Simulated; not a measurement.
# Cl2In2Na4O2, a composed functional: a self-consistent calculation at fixed positions

Program: an electronic-structure code (development build), plane waves with its own PAW datasets. The cell is a known structure type with other elements put in, at an estimated volume. It was generated, and needn't be a real material.

## Input

Lengths are in Å, energies in eV and positions fractional. Keys for the starting density, mixing and convergence are left out.

```yaml
crystal:
  lattice:
    - [3.979475, 0.0, 0.0]
    - [0.0, 3.984652, 0.0]
    - [0.0, 0.0, 12.666861]
  atoms:
    - { symbol: Cl, position: [0.25, 0.25, 0.09587] }
    - { symbol: Cl, position: [0.75, 0.75, 0.90413] }
    - { symbol: In, position: [0.25, 0.25, 0.6086] }
    - { symbol: In, position: [0.75, 0.75, 0.3914] }
    - { symbol: Na, position: [0.25, 0.25, 0.4125] }
    - { symbol: Na, position: [0.75, 0.75, 0.5875] }
    - { symbol: Na, position: [0.25, 0.25, 0.7944] }
    - { symbol: Na, position: [0.75, 0.75, 0.2056] }
    - { symbol: O, position: [0.75, 0.25, 0.0] }
    - { symbol: O, position: [0.25, 0.75, 0.0] }
kpoints:
  mp_grid: { grid: [5, 5, 2], shift: [0.0, 0.0, 0.0] }
magnetization:
  spin_polarized: false
scf:
  occupations: { method: fermi_dirac }
  lower_state_search: "off"
hamiltonian:
  pseudopotentials: { kind: paw }
  xc: { exchange: pbe, correlation: pbe }
basis:
  ecutwfc: 420
```

## Result

- Free energy: -20423.0028 eV per cell, -2042.3003 eV per atom (its zero depends on the PAW datasets)
- Energy extrapolated to zero smearing: -20422.8198 eV per cell
- Valence electrons: 88
- k-points at the start of the run: 18
- Spin: not polarised

Electrons near each atom are the smooth valence density's integral over a sphere (radii in Å: Cl 1.28, In 1.40, Na 1.40, O 0.95). The spheres may overlap, only waves up to 11 Å⁻¹ are summed, and the values aren't ionic charges.

| Atom | Electrons |
|---|---|
| Cl 1 | 6.00 |
| Cl 2 | 6.00 |
| In 3 | 11.58 |
| In 4 | 11.58 |
| Na 5 | 8.61 |
| Na 6 | 8.61 |
| Na 7 | 8.37 |
| Na 8 | 8.37 |
| O 9 | 5.27 |
| O 10 | 5.27 |

Long-wave Fourier components of the smooth valence density, as its integral over the cell times exp(-iG·r), in electrons:

| h k l | d, Å | Re | Im |
|---|---|---|---|
| 0 0 1 | 12.667 | -6.60 | 0.00 |
| 0 0 2 | 6.333 | 13.9 | 0.00 |
| 0 0 3 | 4.222 | 6.86 | 0.00 |
| 0 1 1 | 3.801 | 12.5 | 0.00 |
| 0 1 -1 | 3.801 | -12.5 | 0.00 |
| 1 0 1 | 3.796 | 12.5 | 0.00 |
| 1 0 -1 | 3.796 | -12.5 | 0.00 |
| 0 1 2 | 3.373 | -4.05 | 0.00 |
| 0 1 -2 | 3.373 | 4.05 | 0.00 |
| 1 0 2 | 3.369 | -4.04 | 0.00 |
| 1 0 -2 | 3.369 | 4.04 | 0.00 |
| 0 0 4 | 3.167 | -13.0 | 0.00 |
| 0 1 3 | 2.898 | -15.1 | 0.00 |
| 0 1 -3 | 2.898 | 15.1 | 0.00 |

This state isn't known to be the ground state.
